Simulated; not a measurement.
# Ge2YbRh2, a composed functional: a self-consistent calculation at fixed positions

Program: an electronic-structure code (development build), plane waves with its own PAW datasets. The cell is strained, with displaced atoms. It was generated, and needn't be a real material.

## Input

Lengths are in Å, energies in eV and positions fractional. Keys for the starting density, mixing and convergence are left out.

```yaml
crystal:
  lattice:
    - [-0.018451, 4.005019, 0.012249]
    - [3.98571, -0.018451, 0.006832]
    - [1.975164, 1.978108, -4.94942]
  atoms:
    - { symbol: Ge, position: [0.368114, 0.372845, 0.237618] }
    - { symbol: Ge, position: [0.609454, 0.612652, 0.756253] }
    - { symbol: Yb, position: [0.015949, 0.984432, 0.993607] }
    - { symbol: Rh, position: [0.727701, 0.244875, 0.514907] }
    - { symbol: Rh, position: [0.242735, 0.738785, 0.500545] }
kpoints:
  mp_grid: { grid: [3, 3, 2], shift: [0, 0, 0] }
magnetization:
  spin_polarized: false
scf:
  occupations: { method: gaussian, width: 0.0166 }
hamiltonian:
  pseudopotentials: { kind: paw }
  xc: { exchange: pbe, correlation: pbe, exx: { coeff: 0.092 } }
basis:
  ecutwfc: 420
```

## Result

The hybrid ran on the mesh above. Its free energy and density were then corrected to a 5×5×4 mesh, by adding the change that a PBE run showed between the two meshes.

- Free energy: -35194.6456 eV per cell, -7038.9291 eV per atom (its zero depends on the PAW datasets)
- Valence electrons: 86
- k-points at the start of the run: 10
- Spin: not polarised

Electrons near each atom are the smooth valence density's integral over a sphere (radii in Å: Ge 1.40, Yb 1.40, Rh 1.40). The spheres may overlap, only waves up to 11 Å⁻¹ are summed, and the values aren't ionic charges.

| Atom | Electrons |
|---|---|
| Ge 1 | 13.56 |
| Ge 2 | 13.75 |
| Yb 3 | 22.18 |
| Rh 4 | 16.67 |
| Rh 5 | 16.65 |

Long-wave Fourier components of the smooth valence density, as its integral over the cell times exp(-iG·r), in electrons:

| h k l | d, Å | Re | Im |
|---|---|---|---|
| 0 0 1 | 4.959 | -6.59 | 2.24 |
| 1 0 0 | 3.721 | 1.51 | -3.08 |
| 1 0 1 | 3.706 | 2.76 | -2.52 |
| 0 1 0 | 3.703 | 2.13 | 1.06 |
| 0 1 1 | 3.694 | 4.23 | 1.53 |
| 1 -1 0 | 2.838 | 14.0 | -3.52 |
| 1 1 1 | 2.812 | 14.1 | 1.18 |
| 1 0 -1 | 2.557 | 27.6 | -1.26 |
| 0 1 -1 | 2.549 | 25.5 | 1.11 |
| 1 0 2 | 2.542 | 26.6 | 0.91 |
| 0 1 2 | 2.540 | 23.7 | 3.65 |
| 0 0 2 | 2.479 | 14.8 | -1.22 |
| 1 -1 -1 | 2.465 | 32.4 | -1.81 |
| 1 -1 1 | 2.461 | 32.9 | -2.33 |

This state isn't known to be the ground state.
